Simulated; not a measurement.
# Cl2Bi4O8Yb2, PBE: a self-consistent calculation at fixed positions

Program: an electronic-structure code (development build), plane waves with its own PAW datasets. The cell is a slab in vacuum. It was generated, and needn't be a real material.

## Input

Lengths are in Å, energies in eV and positions fractional. Keys for the starting density, mixing and convergence are left out.

```yaml
crystal:
  lattice:
    - [3.849499, 0.0, 0.0]
    - [-0.220645, -8.768752, 0.0]
    - [0.0, 0.0, 19.625227]
  atoms:
    - { symbol: Cl, position: [0.997754, 0.49494, 0.054146] }
    - { symbol: Cl, position: [0.966062, 0.498733, 0.248724] }
    - { symbol: Bi, position: [0.521036, 0.714125, 0.151064] }
    - { symbol: Bi, position: [0.437669, 0.72302, 0.352243] }
    - { symbol: Bi, position: [0.508612, 0.279645, 0.148507] }
    - { symbol: Bi, position: [0.455953, 0.292149, 0.352626] }
    - { symbol: O, position: [0.506637, 0.848021, 0.051582] }
    - { symbol: O, position: [0.48316, 0.841813, 0.248347] }
    - { symbol: O, position: [0.976605, 0.846672, 0.153218] }
    - { symbol: O, position: [0.973221, 0.851844, 0.357638] }
    - { symbol: O, position: [0.472827, 0.147941, 0.048851] }
    - { symbol: O, position: [0.464186, 0.154549, 0.251271] }
    - { symbol: O, position: [0.97318, 0.157553, 0.150563] }
    - { symbol: O, position: [0.971901, 0.161488, 0.348294] }
    - { symbol: Yb, position: [0.981726, 0.002746, 0.050136] }
    - { symbol: Yb, position: [0.980812, 0.017001, 0.253726] }
kpoints:
  mp_grid: { grid: [5, 2, 1], shift: [0.0, 0.0, 0.0] }
magnetization:
  spin_polarized: false
scf:
  occupations: { method: fermi_dirac }
  lower_state_search: "off"
hamiltonian:
  pseudopotentials: { kind: paw }
  xc: pbe
basis:
  ecutwfc: 420
```

## Result

- Free energy: -83878.5660 eV per cell, -5242.4104 eV per atom (its zero depends on the PAW datasets)
- Energy extrapolated to zero smearing: -83878.2943 eV per cell
- Valence electrons: 170
- k-points at the start of the run: 6
- Spin: not polarised

Electrons near each atom are the smooth valence density's integral over a sphere (radii in Å: Cl 1.28, Bi 1.40, O 0.95, Yb 1.40). The spheres may overlap, only waves up to 11 Å⁻¹ are summed, and the values aren't ionic charges.

| Atom | Electrons |
|---|---|
| Cl 1 | 6.11 |
| Cl 2 | 6.16 |
| Bi 3 | 12.75 |
| Bi 4 | 12.68 |
| Bi 5 | 12.74 |
| Bi 6 | 12.65 |
| O 7 | 5.54 |
| O 8 | 5.62 |
| O 9 | 5.67 |
| O 10 | 5.57 |
| O 11 | 5.56 |
| O 12 | 5.67 |
| O 13 | 5.71 |
| O 14 | 5.61 |
| Yb 15 | 21.97 |
| Yb 16 | 22.08 |

Long-wave Fourier components of the smooth valence density, as its integral over the cell times exp(-iG·r), in electrons:

| h k l | d, Å | Re | Im |
|---|---|---|---|
| 0 0 1 | 19.625 | 39.5 | -122 |
| 0 0 2 | 9.813 | -31.4 | -23.3 |
| 0 1 0 | 8.769 | 47.1 | -3.04 |
| 0 1 1 | 8.006 | 18.3 | -31.7 |
| 0 1 -1 | 8.006 | 23.4 | 29.9 |
| 0 0 3 | 6.542 | 23.4 | -17.0 |
| 0 1 2 | 6.538 | -4.80 | -10.1 |
| 0 1 -2 | 6.538 | -4.08 | 13.7 |
| 0 1 3 | 5.243 | 15.7 | 1.67 |
| 0 1 -3 | 5.243 | 12.1 | -4.09 |
| 0 0 4 | 4.906 | -7.88 | -34.6 |
| 0 2 0 | 4.384 | -5.01 | -3.07 |
| 0 1 4 | 4.282 | 22.0 | -23.0 |
| 0 1 -4 | 4.282 | 26.6 | 18.6 |

This state isn't known to be the ground state.
